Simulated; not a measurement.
# Mg2P2O6, a composed functional: a self-consistent calculation at fixed positions

Program: an electronic-structure code (development build), plane waves with its own PAW datasets. The cell is a known structure type with other elements put in, at an estimated volume. It was generated, and needn't be a real material.

## Input

Lengths are in Å, energies in eV and positions fractional. Keys for the starting density, mixing and convergence are left out.

```yaml
crystal:
  lattice:
    - [2.415984, 4.184602, 0.0]
    - [-2.415984, 4.184602, 0.0]
    - [-2.415984, 1.394864, 4.618079]
  atoms:
    - { symbol: Mg, position: [0.36029, 0.27942, 0.08087] }
    - { symbol: Mg, position: [0.63971, 0.72058, 0.91913] }
    - { symbol: P, position: [0.15773, 0.68454, 0.47319] }
    - { symbol: P, position: [0.84227, 0.31546, 0.52681] }
    - { symbol: O, position: [0.56256, 0.23448, 0.71868] }
    - { symbol: O, position: [0.20296, 0.84388, 0.71868] }
    - { symbol: O, position: [0.95316, 0.48428, 0.71868] }
    - { symbol: O, position: [0.43744, 0.76552, 0.28132] }
    - { symbol: O, position: [0.79704, 0.15612, 0.28132] }
    - { symbol: O, position: [0.04684, 0.51572, 0.28132] }
kpoints:
  mp_grid: { grid: [5, 5, 4], shift: [0.0, 0.5, 0.5] }
magnetization:
  spin_polarized: false
scf:
  occupations: { method: cold, width: 0.0823 }
  lower_state_search: "off"
hamiltonian:
  pseudopotentials: { kind: paw }
  xc: { exchange: { rpw86: 0.42, pbe: 0.58 }, correlation: pbe }
basis:
  ecutwfc: 420
```

## Result

- Free energy: -8798.0062 eV per cell, -879.8006 eV per atom (its zero depends on the PAW datasets)
- Energy extrapolated to zero smearing: -8798.0074 eV per cell
- Valence electrons: 66
- k-points at the start of the run: 50
- Spin: not polarised

Electrons near each atom are the smooth valence density's integral over a sphere (radii in Å: Mg 1.40, P 1.39, O 0.95). The spheres may overlap, only waves up to 11 Å⁻¹ are summed, and the values aren't ionic charges.

| Atom | Electrons |
|---|---|
| Mg 1 | 9.57 |
| Mg 2 | 9.57 |
| P 3 | 6.74 |
| P 4 | 6.74 |
| O 5 | 5.85 |
| O 6 | 5.85 |
| O 7 | 5.85 |
| O 8 | 5.85 |
| O 9 | 5.85 |
| O 10 | 5.85 |

Long-wave Fourier components of the smooth valence density, as its integral over the cell times exp(-iG·r), in electrons:

| h k l | d, Å | Re | Im |
|---|---|---|---|
| 0 0 1 | 4.618 | 2.33 | 0.00 |
| 1 1 0 | 4.006 | -3.99 | 0.00 |
| 0 1 1 | 4.006 | -3.99 | 0.00 |
| 1 0 0 | 4.006 | -3.99 | 0.00 |
| 1 1 1 | 3.582 | -7.88 | 0.00 |
| 0 1 0 | 3.582 | -7.88 | 0.00 |
| 1 0 -1 | 3.582 | -7.88 | 0.00 |
| 1 1 -1 | 2.668 | -12.3 | 0.00 |
| 0 1 2 | 2.668 | -12.3 | 0.00 |
| 1 0 1 | 2.668 | -12.3 | 0.00 |
| 1 2 1 | 2.416 | 3.88 | 0.00 |
| 1 -1 -1 | 2.416 | 3.88 | 0.00 |
| 2 1 0 | 2.416 | 3.88 | 0.00 |
| 0 1 -1 | 2.310 | 3.02 | 0.00 |

This state isn't known to be the ground state.
